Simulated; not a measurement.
# Ag2AsKO4, BLYP: a self-consistent calculation at fixed positions

Program: an electronic-structure code (development build), plane waves with its own PAW datasets. The cell is strained, with displaced atoms. It was generated, and needn't be a real material.

## Input

Lengths are in Å, energies in eV and positions fractional. Keys for the starting density, mixing and convergence are left out.

```yaml
crystal:
  lattice:
    - [-2.890501, 2.952973, 3.609225]
    - [2.832344, -2.921785, 3.534746]
    - [2.861383, 2.892667, -3.583226]
  atoms:
    - { symbol: Ag, position: [0.245563, 0.741765, 0.474231] }
    - { symbol: Ag, position: [0.74681, 0.250071, 0.519896] }
    - { symbol: As, position: [0.00937, 0.972737, 0.011356] }
    - { symbol: K, position: [0.492747, 0.523935, 0.981532] }
    - { symbol: O, position: [0.024697, 0.707475, 0.001148] }
    - { symbol: O, position: [0.341648, 0.359989, 0.4079] }
    - { symbol: O, position: [0.704161, 0.036349, 0.9853] }
    - { symbol: O, position: [0.985905, 0.989851, 0.695117] }
kpoints:
  mp_grid: { grid: [4, 4, 5], shift: [0.5, 0.0, 0.5] }
magnetization:
  spin_polarized: false
scf:
  occupations: { method: fermi_dirac }
  lower_state_search: "off"
hamiltonian:
  pseudopotentials: { kind: paw }
  xc: blyp
basis:
  ecutwfc: 420
```

## Result

- Free energy: -23894.1334 eV per cell, -2986.7667 eV per atom (its zero depends on the PAW datasets)
- Energy extrapolated to zero smearing: -23894.1314 eV per cell
- Valence electrons: 86
- k-points at the start of the run: 40
- Spin: not polarised

Electrons near each atom are the smooth valence density's integral over a sphere (radii in Å: Ag 1.40, As 1.40, K 1.40, O 0.95). The spheres may overlap, only waves up to 11 Å⁻¹ are summed, and the values aren't ionic charges.

| Atom | Electrons |
|---|---|
| Ag 1 | 18.08 |
| Ag 2 | 18.00 |
| As 3 | 17.40 |
| K 4 | 7.90 |
| O 5 | 6.25 |
| O 6 | 5.62 |
| O 7 | 5.73 |
| O 8 | 5.75 |

Long-wave Fourier components of the smooth valence density, as its integral over the cell times exp(-iG·r), in electrons:

| h k l | d, Å | Re | Im |
|---|---|---|---|
| 1 0 0 | 4.543 | 11.5 | -0.69 |
| 0 1 -1 | 4.505 | 8.80 | 4.41 |
| 1 0 -1 | 4.488 | 17.4 | 2.12 |
| 0 1 0 | 4.416 | 10.1 | 3.06 |
| 1 -1 0 | 4.099 | -7.00 | -0.76 |
| 0 0 1 | 4.058 | -7.74 | 1.85 |
| 1 1 -1 | 3.571 | -14.4 | 0.03 |
| 1 -1 1 | 2.923 | 29.3 | 0.04 |
| 1 -1 -1 | 2.846 | 29.5 | -3.81 |
| 2 0 -1 | 2.717 | 36.0 | -11.3 |
| 1 1 -2 | 2.689 | 35.1 | 14.3 |
| 1 1 0 | 2.673 | 38.8 | 14.6 |
| 0 2 -1 | 2.669 | 33.0 | -9.61 |
| 2 -1 0 | 2.464 | 1.92 | -12.6 |

This state isn't known to be the ground state.
